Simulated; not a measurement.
# Na2HgPb, RPBE with spin-orbit coupling: a self-consistent calculation at fixed positions

Program: an electronic-structure code (development build), plane waves with its own PAW datasets. The cell is a known structure type with other elements put in, then strained and with its atoms displaced. It was generated, and needn't be a real material.

## Input

Lengths are in Å, energies in eV and positions fractional. Keys for the starting density, mixing and convergence are left out.

```yaml
crystal:
  lattice:
    - [-0.02131, 3.84753, 3.838216]
    - [3.733373, 0.033639, 3.783267]
    - [3.710744, 3.769952, 0.056268]
  atoms:
    - { symbol: Na, position: [0.512266, 0.524349, 0.486843] }
    - { symbol: Hg, position: [0.755036, 0.73033, 0.780837] }
    - { symbol: Pb, position: [0.990868, 0.984788, 0.017084] }
    - { symbol: Na, position: [0.24554, 0.255074, 0.255316] }
kpoints:
  mp_grid: { grid: [4, 4, 4], shift: [0.5, 0.5, 0.5] }
magnetization:
  noncollinear: true
  spin_orbit: true
scf:
  occupations: { method: fermi_dirac }
hamiltonian:
  pseudopotentials: { kind: paw_fr }
  xc: rpbe
basis:
  ecutwfc: 420
```

## Result

- Free energy: -28807.9270 eV per cell, -7201.9818 eV per atom (its zero depends on the PAW datasets)
- Energy extrapolated to zero smearing: -28807.9134 eV per cell
- Valence electrons: 52
- k-points at the start of the run: 32
- Spin: spinor wavefunctions, with every site's spin moment under 0.01 μB

Electrons near each atom are the smooth valence density's integral over a sphere (radii in Å: Na 1.40, Hg 1.40, Pb 1.40). The spheres may overlap, only waves up to 11 Å⁻¹ are summed, and the values aren't ionic charges.

| Atom | Electrons |
|---|---|
| Na 1 | 8.24 |
| Hg 2 | 18.55 |
| Pb 3 | 12.07 |
| Na 4 | 8.26 |

Long-wave Fourier components of the smooth valence density, as its integral over the cell times exp(-iG·r), in electrons:

| h k l | d, Å | Re | Im |
|---|---|---|---|
| 1 0 0 | 4.410 | 3.44 | 9.56 |
| 1 1 1 | 4.377 | 1.46 | -6.71 |
| 0 1 0 | 4.327 | 0.51 | 10.3 |
| 0 0 1 | 4.292 | 5.37 | 6.26 |
| 1 0 1 | 3.791 | -5.11 | 2.91 |
| 1 1 0 | 3.781 | -5.71 | -1.58 |
| 0 1 1 | 3.732 | -5.42 | 0.89 |
| 2 1 1 | 2.717 | 30.5 | -2.31 |
| 1 -1 0 | 2.675 | 30.2 | -1.13 |
| 1 2 1 | 2.657 | 29.8 | -1.15 |
| 1 0 -1 | 2.656 | 29.8 | 2.24 |
| 1 1 2 | 2.644 | 29.6 | -4.48 |
| 0 1 -1 | 2.639 | 29.1 | 3.28 |
| 2 0 1 | 2.308 | -3.05 | -2.83 |

This state isn't known to be the ground state.
